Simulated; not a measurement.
# Li4Al4O8, PBE: a self-consistent calculation at fixed positions

Program: an electronic-structure code (development build), plane waves with its own PAW datasets. The cell is a slab in vacuum. It was generated, and needn't be a real material.

## Input

Lengths are in Å, energies in eV and positions fractional. Keys for the starting density, mixing and convergence are left out.

```yaml
crystal:
  lattice:
    - [5.235717, 0.0, 0.0]
    - [0.047891, 5.257931, 0.0]
    - [0.0, 0.0, 14.939632]
  atoms:
    - { symbol: Li, position: [0.83077, 0.805035, 0.257573] }
    - { symbol: Li, position: [0.719622, 0.290623, 0.355743] }
    - { symbol: Li, position: [0.168065, 0.16655, 0.0526] }
    - { symbol: Li, position: [0.348436, 0.677166, 0.156131] }
    - { symbol: Al, position: [0.169441, 0.171771, 0.259142] }
    - { symbol: Al, position: [0.362821, 0.680406, 0.35047] }
    - { symbol: Al, position: [0.813467, 0.789331, 0.055818] }
    - { symbol: Al, position: [0.690938, 0.359167, 0.146765] }
    - { symbol: O, position: [0.34957, 0.282789, 0.161336] }
    - { symbol: O, position: [0.201445, 0.836874, 0.259782] }
    - { symbol: O, position: [0.692486, 0.711669, 0.35324] }
    - { symbol: O, position: [0.801859, 0.138394, 0.078646] }
    - { symbol: O, position: [0.879946, 0.198689, 0.249075] }
    - { symbol: O, position: [0.75153, 0.667155, 0.139492] }
    - { symbol: O, position: [0.159092, 0.748234, 0.041599] }
    - { symbol: O, position: [0.32857, 0.345568, 0.336189] }
kpoints:
  mp_grid: { grid: [4, 4, 1], shift: [0.0, 0.0, 0.0] }
magnetization:
  spin_polarized: false
scf:
  occupations: { method: fermi_dirac }
  lower_state_search: "off"
hamiltonian:
  pseudopotentials: { kind: paw }
  xc: pbe
basis:
  ecutwfc: 420
```

## Result

- Free energy: -7520.2647 eV per cell, -470.0165 eV per atom (its zero depends on the PAW datasets)
- Energy extrapolated to zero smearing: -7520.2646 eV per cell
- Valence electrons: 72
- k-points at the start of the run: 10
- Spin: not polarised

Electrons near each atom are the smooth valence density's integral over a sphere (radii in Å: Li 1.40, Al 1.40, O 0.95). The spheres may overlap, only waves up to 11 Å⁻¹ are summed, and the values aren't ionic charges.

| Atom | Electrons |
|---|---|
| Li 1 | 4.30 |
| Li 2 | 3.12 |
| Li 3 | 3.06 |
| Li 4 | 3.44 |
| Al 5 | 5.50 |
| Al 6 | 3.57 |
| Al 7 | 4.68 |
| Al 8 | 4.53 |
| O 9 | 5.78 |
| O 10 | 5.83 |
| O 11 | 5.70 |
| O 12 | 5.83 |
| O 13 | 5.92 |
| O 14 | 6.06 |
| O 15 | 5.60 |
| O 16 | 5.82 |

Long-wave Fourier components of the smooth valence density, as its integral over the cell times exp(-iG·r), in electrons:

| h k l | d, Å | Re | Im |
|---|---|---|---|
| 0 0 1 | 14.940 | 15.9 | -52.6 |
| 0 0 2 | 7.470 | -15.5 | -9.82 |
| 0 1 0 | 5.258 | -0.38 | 1.27 |
| 1 0 0 | 5.236 | 3.14 | 1.12 |
| 0 0 3 | 4.980 | 8.26 | -5.88 |
| 0 1 1 | 4.960 | 3.12 | 2.13 |
| 0 1 -1 | 4.960 | 4.89 | 0.00 |
| 1 0 1 | 4.941 | 7.98 | -1.60 |
| 1 0 -1 | 4.941 | 5.45 | -0.51 |
| 0 1 2 | 4.300 | -0.42 | 0.03 |
| 0 1 -2 | 4.300 | 1.95 | 6.19 |
| 1 0 2 | 4.287 | 2.42 | -3.93 |
| 1 0 -2 | 4.287 | 0.84 | 4.97 |
| 0 0 4 | 3.735 | -5.87 | -14.6 |

This state isn't known to be the ground state.
